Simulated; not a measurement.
# Tl2Co6Fe4, a composed functional: a self-consistent calculation at fixed positions

Program: an electronic-structure code (development build), plane waves with its own PAW datasets. The cell is a known structure type with other elements put in, at an estimated volume. It was generated, and needn't be a real material.

## Input

Lengths are in Å, energies in eV and positions fractional. Keys for the starting density, mixing and convergence are left out.

```yaml
crystal:
  lattice:
    - [4.427936, 0.0, 0.0]
    - [0.0, 5.274311, 0.0]
    - [0.0, 0.0, 7.076201]
  atoms:
    - { symbol: Tl, position: [0.25, 0.5, 0.57444] }
    - { symbol: Tl, position: [0.75, 0.5, 0.42556] }
    - { symbol: Co, position: [0.25, 0.20949, 0.78478] }
    - { symbol: Co, position: [0.25, 0.79051, 0.78478] }
    - { symbol: Co, position: [0.75, 0.79051, 0.21522] }
    - { symbol: Co, position: [0.75, 0.20949, 0.21522] }
    - { symbol: Co, position: [0.0, 0.0, 0.0] }
    - { symbol: Co, position: [0.5, 0.0, 0.0] }
    - { symbol: Fe, position: [0.25, 0.0, 0.3741] }
    - { symbol: Fe, position: [0.75, 0.0, 0.6259] }
    - { symbol: Fe, position: [0.25, 0.5, 0.1328] }
    - { symbol: Fe, position: [0.75, 0.5, 0.8672] }
kpoints:
  mp_grid: { grid: [4, 4, 3], shift: [0.5, 0.0, 0.0] }
magnetization:
  spin_polarized: false
scf:
  occupations: { method: gaussian, width: 0.0163 }
  lower_state_search: "off"
hamiltonian:
  pseudopotentials: { kind: paw }
  xc:
    exchange: { pbe: { weight: 1.0, kappa: 0.702, mu: 0.2634 } }
    correlation: pbe
basis:
  ecutwfc: 420
```

## Result

- Free energy: -71820.5428 eV per cell, -5985.0452 eV per atom (its zero depends on the PAW datasets)
- Energy extrapolated to zero smearing: -71820.5384 eV per cell
- Valence electrons: 192
- k-points at the start of the run: 12
- Spin: not polarised

Electrons near each atom are the smooth valence density's integral over a sphere (radii in Å: Tl 1.40, Co 1.39, Fe 1.40). The spheres may overlap, only waves up to 11 Å⁻¹ are summed, and the values aren't ionic charges.

| Atom | Electrons |
|---|---|
| Tl 1 | 12.20 |
| Tl 2 | 12.20 |
| Co 3 | 17.46 |
| Co 4 | 17.46 |
| Co 5 | 17.46 |
| Co 6 | 17.46 |
| Co 7 | 17.46 |
| Co 8 | 17.46 |
| Fe 9 | 15.29 |
| Fe 10 | 15.29 |
| Fe 11 | 15.23 |
| Fe 12 | 15.23 |

Long-wave Fourier components of the smooth valence density, as its integral over the cell times exp(-iG·r), in electrons:

| h k l | d, Å | Re | Im |
|---|---|---|---|
| 0 0 1 | 7.076 | 24.6 | 0.00 |
| 0 1 0 | 5.274 | 25.4 | 0.00 |
| 0 1 1 | 4.229 | 11.7 | 0.00 |
| 0 1 -1 | 4.229 | 11.7 | 0.00 |
| 1 0 1 | 3.754 | 24.9 | 0.00 |
| 1 0 -1 | 3.754 | -24.9 | 0.00 |
| 0 0 2 | 3.538 | -15.3 | 0.00 |
| 1 1 1 | 3.058 | 6.88 | 0.00 |
| 1 1 -1 | 3.058 | -6.88 | 0.00 |
| 1 -1 1 | 3.058 | 6.88 | 0.00 |
| 1 -1 -1 | 3.058 | -6.88 | 0.00 |
| 0 1 2 | 2.938 | 7.47 | 0.00 |
| 0 1 -2 | 2.938 | 7.47 | 0.00 |
| 1 0 2 | 2.764 | 10.4 | 0.00 |

This state isn't known to be the ground state.
